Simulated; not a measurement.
# LaCo2B2, a composed functional: a self-consistent calculation at fixed positions

Program: an electronic-structure code (development build), plane waves with its own PAW datasets. The cell is a slab in vacuum. It was generated, and needn't be a real material.

## Input

Lengths are in Å, energies in eV and positions fractional. Keys for the starting density, mixing and convergence are left out.

```yaml
crystal:
  lattice:
    - [3.654665, 0.0, 0.0]
    - [0.017138, -3.728032, 0.0]
    - [0.0, 0.0, 17.381018]
  atoms:
    - { symbol: La, position: [0.451879, 0.438951, 0.263716] }
    - { symbol: Co, position: [0.423229, 0.950436, 0.105578] }
    - { symbol: Co, position: [0.950386, 0.466814, 0.107642] }
    - { symbol: B, position: [0.407033, 0.439927, 0.037398] }
    - { symbol: B, position: [0.911142, 0.971861, 0.185299] }
kpoints:
  mp_grid: { grid: [5, 5, 1], shift: [0.0, 0.5, 0.0] }
magnetization:
  spin_polarized: false
scf:
  occupations: { method: gaussian, width: 0.2509 }
  lower_state_search: "off"
hamiltonian:
  pseudopotentials: { kind: paw }
  xc: { exchange: rpw86, correlation: pbe }
basis:
  ecutwfc: 420
```

## Result

- Free energy: -16926.4324 eV per cell, -3385.2865 eV per atom (its zero depends on the PAW datasets)
- Energy extrapolated to zero smearing: -16926.3171 eV per cell
- Valence electrons: 51
- k-points at the start of the run: 13
- Spin: not polarised

Electrons near each atom are the smooth valence density's integral over a sphere (radii in Å: La 1.40, Co 1.39, B 1.15). The spheres may overlap, only waves up to 11 Å⁻¹ are summed, and the values aren't ionic charges.

| Atom | Electrons |
|---|---|
| La 1 | 8.20 |
| Co 2 | 16.67 |
| Co 3 | 16.70 |
| B 4 | 2.42 |
| B 5 | 2.60 |

Long-wave Fourier components of the smooth valence density, as its integral over the cell times exp(-iG·r), in electrons:

| h k l | d, Å | Re | Im |
|---|---|---|---|
| 0 0 1 | 17.381 | 29.5 | -34.8 |
| 0 0 2 | 8.691 | -1.37 | -33.4 |
| 0 0 3 | 5.794 | -11.8 | -20.9 |
| 0 0 4 | 4.345 | -18.7 | -14.5 |
| 0 1 0 | 3.728 | -5.06 | -0.94 |
| 1 0 0 | 3.655 | -3.88 | -3.65 |
| 0 1 1 | 3.645 | -1.61 | 4.70 |
| 0 1 -1 | 3.645 | 0.42 | -3.15 |
| 1 0 1 | 3.576 | -1.86 | 0.99 |
| 1 0 -1 | 3.576 | 2.41 | -5.20 |
| 0 0 5 | 3.476 | -26.2 | 0.13 |
| 0 1 2 | 3.426 | 3.76 | 0.73 |
| 0 1 -2 | 3.426 | 0.80 | 2.26 |
| 1 0 2 | 3.369 | 0.71 | -2.58 |

This state isn't known to be the ground state.
